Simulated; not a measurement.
# Ca2Ag2P6, r2SCAN: a self-consistent calculation at fixed positions

Program: an electronic-structure code (development build), plane waves with its own PAW datasets. The cell is a known structure type with other elements put in, at an estimated volume. It was generated, and needn't be a real material.

## Input

Lengths are in Å, energies in eV and positions fractional. Keys for the starting density, mixing and convergence are left out.

```yaml
crystal:
  lattice:
    - [3.575469, 0.0, 0.0]
    - [1.787734, -5.672921, 0.0]
    - [0.0, 0.0, -8.407272]
  atoms:
    - { symbol: Ca, position: [0.25, 0.5, 0.75] }
    - { symbol: Ca, position: [0.75, 0.5, 0.25] }
    - { symbol: Ag, position: [0.0, 0.0, 0.0] }
    - { symbol: Ag, position: [0.0, 0.0, 0.5] }
    - { symbol: P, position: [0.9253, 0.1494, 0.75] }
    - { symbol: P, position: [0.0747, 0.8506, 0.25] }
    - { symbol: P, position: [0.623, 0.754, 0.9549] }
    - { symbol: P, position: [0.377, 0.246, 0.4549] }
    - { symbol: P, position: [0.377, 0.246, 0.0451] }
    - { symbol: P, position: [0.623, 0.754, 0.5451] }
kpoints:
  mp_grid: { grid: [5, 3, 2], shift: [0.0, 0.5, 0.5] }
magnetization:
  spin_polarized: false
scf:
  occupations: { method: fermi_dirac }
  lower_state_search: "off"
hamiltonian:
  pseudopotentials: { kind: paw }
  xc: r2scan
basis:
  ecutwfc: 500
```

## Result

- Free energy: -23401.6803 eV per cell, -2340.1680 eV per atom (its zero depends on the PAW datasets)
- Energy extrapolated to zero smearing: -23401.5893 eV per cell
- Valence electrons: 88
- k-points at the start of the run: 8
- Spin: not polarised

Electrons near each atom are the smooth valence density's integral over a sphere (radii in Å: Ca 1.40, Ag 1.40, P 1.39). The spheres may overlap, only waves up to 11 Å⁻¹ are summed, and the values aren't ionic charges.

| Atom | Electrons |
|---|---|
| Ca 1 | 8.69 |
| Ca 2 | 8.69 |
| Ag 3 | 19.04 |
| Ag 4 | 19.04 |
| P 5 | 4.74 |
| P 6 | 4.74 |
| P 7 | 4.68 |
| P 8 | 4.68 |
| P 9 | 4.68 |
| P 10 | 4.68 |

Long-wave Fourier components of the smooth valence density, as its integral over the cell times exp(-iG·r), in electrons:

| h k l | d, Å | Re | Im |
|---|---|---|---|
| 0 1 0 | 5.673 | 21.7 | 0.00 |
| 0 1 1 | 4.702 | 1.72 | 0.00 |
| 0 1 -1 | 4.702 | -1.72 | 0.00 |
| 0 0 2 | 4.204 | 19.9 | 0.00 |
| 1 0 0 | 3.410 | 24.7 | 0.00 |
| 1 1 0 | 3.410 | 24.7 | 0.00 |
| 0 1 2 | 3.377 | 37.0 | 0.00 |
| 0 1 -2 | 3.377 | 37.0 | 0.00 |
| 1 0 1 | 3.160 | 8.34 | 0.00 |
| 1 0 -1 | 3.160 | -8.34 | 0.00 |
| 1 1 1 | 3.160 | -8.33 | 0.00 |
| 1 1 -1 | 3.160 | 8.33 | 0.00 |
| 0 2 0 | 2.837 | 27.4 | 0.00 |
| 0 2 1 | 2.688 | 2.26 | 0.00 |

This state isn't known to be the ground state.
